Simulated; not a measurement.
# Tl13Os, PBE: a self-consistent calculation at fixed positions

Program: an electronic-structure code (development build), plane waves with its own PAW datasets. The cell is a slab in vacuum. It was generated, and needn't be a real material.

## Input

Lengths are in Å, energies in eV and positions fractional. Keys for the starting density, mixing and convergence are left out.

```yaml
crystal:
  lattice:
    - [6.39816, 0.0, 0.0]
    - [-1.487112, -8.306647, 0.0]
    - [0.0, 0.0, 18.582514]
  atoms:
    - { symbol: Tl, position: [0.225973, 0.002501, 0.204983] }
    - { symbol: Tl, position: [0.609368, 0.754461, 0.123341] }
    - { symbol: Tl, position: [0.628986, 0.501479, 0.322139] }
    - { symbol: Tl, position: [0.165375, 0.692918, 0.372423] }
    - { symbol: Os, position: [0.550021, 0.098289, 0.043566] }
    - { symbol: Tl, position: [0.73138, 0.147437, 0.197955] }
    - { symbol: Tl, position: [0.150835, 0.665171, 0.051196] }
    - { symbol: Tl, position: [0.085272, 0.262228, 0.317788] }
    - { symbol: Tl, position: [0.77587, 0.41317, 0.037838] }
    - { symbol: Tl, position: [0.355975, 0.327792, 0.136694] }
    - { symbol: Tl, position: [0.565259, 0.122806, 0.377166] }
    - { symbol: Tl, position: [0.829209, 0.848261, 0.308393] }
    - { symbol: Tl, position: [0.986289, 0.596083, 0.192063] }
    - { symbol: Tl, position: [0.995937, 0.037945, 0.04249] }
kpoints:
  mp_grid: { grid: [3, 2, 1], shift: [0.5, 0.0, 0.0] }
magnetization:
  spin_polarized: false
scf:
  occupations: { method: fermi_dirac }
  lower_state_search: "off"
hamiltonian:
  pseudopotentials: { kind: paw }
  xc: pbe
basis:
  ecutwfc: 420
```

## Result

- Free energy: -160151.3180 eV per cell, -11439.3799 eV per atom (its zero depends on the PAW datasets)
- Energy extrapolated to zero smearing: -160151.1483 eV per cell
- Valence electrons: 185
- k-points at the start of the run: 4
- Spin: not polarised

Electrons near each atom are the smooth valence density's integral over a sphere (radii in Å: Tl 1.40, Os 1.40). The spheres may overlap, only waves up to 11 Å⁻¹ are summed, and the values aren't ionic charges.

| Atom | Electrons |
|---|---|
| Tl 1 | 11.24 |
| Tl 2 | 11.20 |
| Tl 3 | 11.22 |
| Tl 4 | 11.19 |
| Os 5 | 14.40 |
| Tl 6 | 11.24 |
| Tl 7 | 11.27 |
| Tl 8 | 11.20 |
| Tl 9 | 11.27 |
| Tl 10 | 11.25 |
| Tl 11 | 11.17 |
| Tl 12 | 11.28 |
| Tl 13 | 11.27 |
| Tl 14 | 11.19 |

Long-wave Fourier components of the smooth valence density, as its integral over the cell times exp(-iG·r), in electrons:

| h k l | d, Å | Re | Im |
|---|---|---|---|
| 0 0 1 | 18.582 | 48.2 | -122 |
| 0 0 2 | 9.291 | -11.1 | -21.8 |
| 0 1 0 | 8.307 | 9.91 | -8.09 |
| 0 1 1 | 7.583 | 2.65 | -11.5 |
| 0 1 -1 | 7.583 | 8.95 | -1.87 |
| 1 0 0 | 6.298 | 4.52 | 12.8 |
| 0 0 3 | 6.194 | 34.3 | -34.6 |
| 0 1 2 | 6.193 | -0.79 | -6.37 |
| 0 1 -2 | 6.193 | 4.87 | 1.25 |
| 1 0 1 | 5.965 | 7.19 | 0.50 |
| 1 0 -1 | 5.965 | -7.46 | 10.2 |
| 1 -1 0 | 5.508 | -16.4 | -17.8 |
| 1 -1 1 | 5.280 | -17.7 | -4.19 |
| 1 -1 -1 | 5.280 | 2.35 | -7.35 |

This state isn't known to be the ground state.
